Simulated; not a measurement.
# Sr3Cr2O8, LDA +U: a self-consistent calculation at fixed positions

Program: an electronic-structure code (development build), plane waves with its own PAW datasets. The cell is strained, with displaced atoms. It was generated, and needn't be a real material.

## Input

Lengths are in Å, energies in eV and positions fractional. Keys for the starting density, mixing and convergence are left out.

```yaml
crystal:
  lattice:
    - [2.589253, 4.729906, -0.036316]
    - [-2.839962, 4.874653, 0.067539]
    - [-0.042287, -3.179674, 6.793304]
  atoms:
    - { symbol: Sr, position: [0.006292, 0.975557, 0.000174] }
    - { symbol: Sr, position: [0.177957, 0.206031, 0.600261] }
    - { symbol: Sr, position: [0.780696, 0.806774, 0.390168] }
    - { symbol: Cr, position: [0.418493, 0.399392, 0.221559], spin: 3.0 }
    - { symbol: Cr, position: [0.627174, 0.61171, 0.801131], spin: 3.0 }
    - { symbol: O, position: [0.325436, 0.3476, 0.98877] }
    - { symbol: O, position: [0.689604, 0.694458, 0.031035] }
    - { symbol: O, position: [0.760049, 0.218748, 0.716779] }
    - { symbol: O, position: [0.748507, 0.761091, 0.688189] }
    - { symbol: O, position: [0.250631, 0.725446, 0.694409] }
    - { symbol: O, position: [0.286948, 0.759782, 0.307764] }
    - { symbol: O, position: [0.761949, 0.277233, 0.286969] }
    - { symbol: O, position: [0.273243, 0.257065, 0.294034] }
kpoints:
  mp_grid: { grid: [4, 4, 3], shift: [0.0, 0.0, 0.0] }
magnetization:
  spin_polarized: true
scf:
  occupations: { method: tetrahedron }
hamiltonian:
  pseudopotentials: { kind: paw }
  xc: lda
  hubbard:
    sites: [{ species: Cr, l: d, u_eff: 6.53 }]
    projectors: all-electron-ortho-atomic
basis:
  ecutwfc: 420
```

## Result

- Free energy: -21418.1465 eV per cell, -1647.5497 eV per atom (its zero depends on the PAW datasets)
- Valence electrons: 106
- k-points at the start of the run: 26
- Spin: collinear
- Total spin moment of the cell: about 2.0 μB

Electrons near each atom are the smooth valence density's integral over a sphere (radii in Å: Sr 1.40, Cr 1.40, O 0.95). The spheres may overlap, only waves up to 11 Å⁻¹ are summed, and the values aren't ionic charges. The spin moments are the program's own, from other spheres that don't overlap.

| Atom | Electrons | Spin moment, μB |
|---|---|---|
| Sr 1 | 8.07 | 0.00 |
| Sr 2 | 8.03 | 0.00 |
| Sr 3 | 8.09 | 0.00 |
| Cr 4 | 17.28 | 0.66 |
| Cr 5 | 15.77 | 1.16 |
| O 6 | 5.77 | -0.03 |
| O 7 | 5.81 | -0.09 |
| O 8 | 5.59 | -0.12 |
| O 9 | 5.64 | -0.12 |
| O 10 | 5.64 | -0.14 |
| O 11 | 5.69 | -0.04 |
| O 12 | 5.88 | -0.03 |
| O 13 | 5.71 | -0.03 |

Long-wave Fourier components of the smooth valence density, as its integral over the cell times exp(-iG·r), in electrons:

| h k l | d, Å | Re | Im |
|---|---|---|---|
| 0 0 1 | 6.800 | 2.49 | -1.60 |
| 0 1 0 | 4.738 | -11.9 | 2.32 |
| 1 1 -1 | 4.665 | -13.7 | 3.31 |
| 1 0 0 | 4.475 | -12.4 | 3.18 |
| 1 1 0 | 4.349 | 5.28 | 0.03 |
| 0 1 -1 | 4.306 | 8.54 | -0.85 |
| 1 0 -1 | 4.253 | 9.32 | -3.04 |
| 0 1 1 | 3.571 | -19.2 | 2.62 |
| 1 1 -2 | 3.486 | -18.0 | 0.42 |
| 0 0 2 | 3.400 | -23.7 | 0.88 |
| 1 0 1 | 3.374 | -17.7 | 6.24 |
| 1 1 1 | 3.116 | 21.2 | -0.93 |
| 1 0 -2 | 3.103 | 22.5 | 0.16 |
| 0 1 -2 | 3.063 | 20.7 | 4.06 |

This state isn't known to be the ground state.
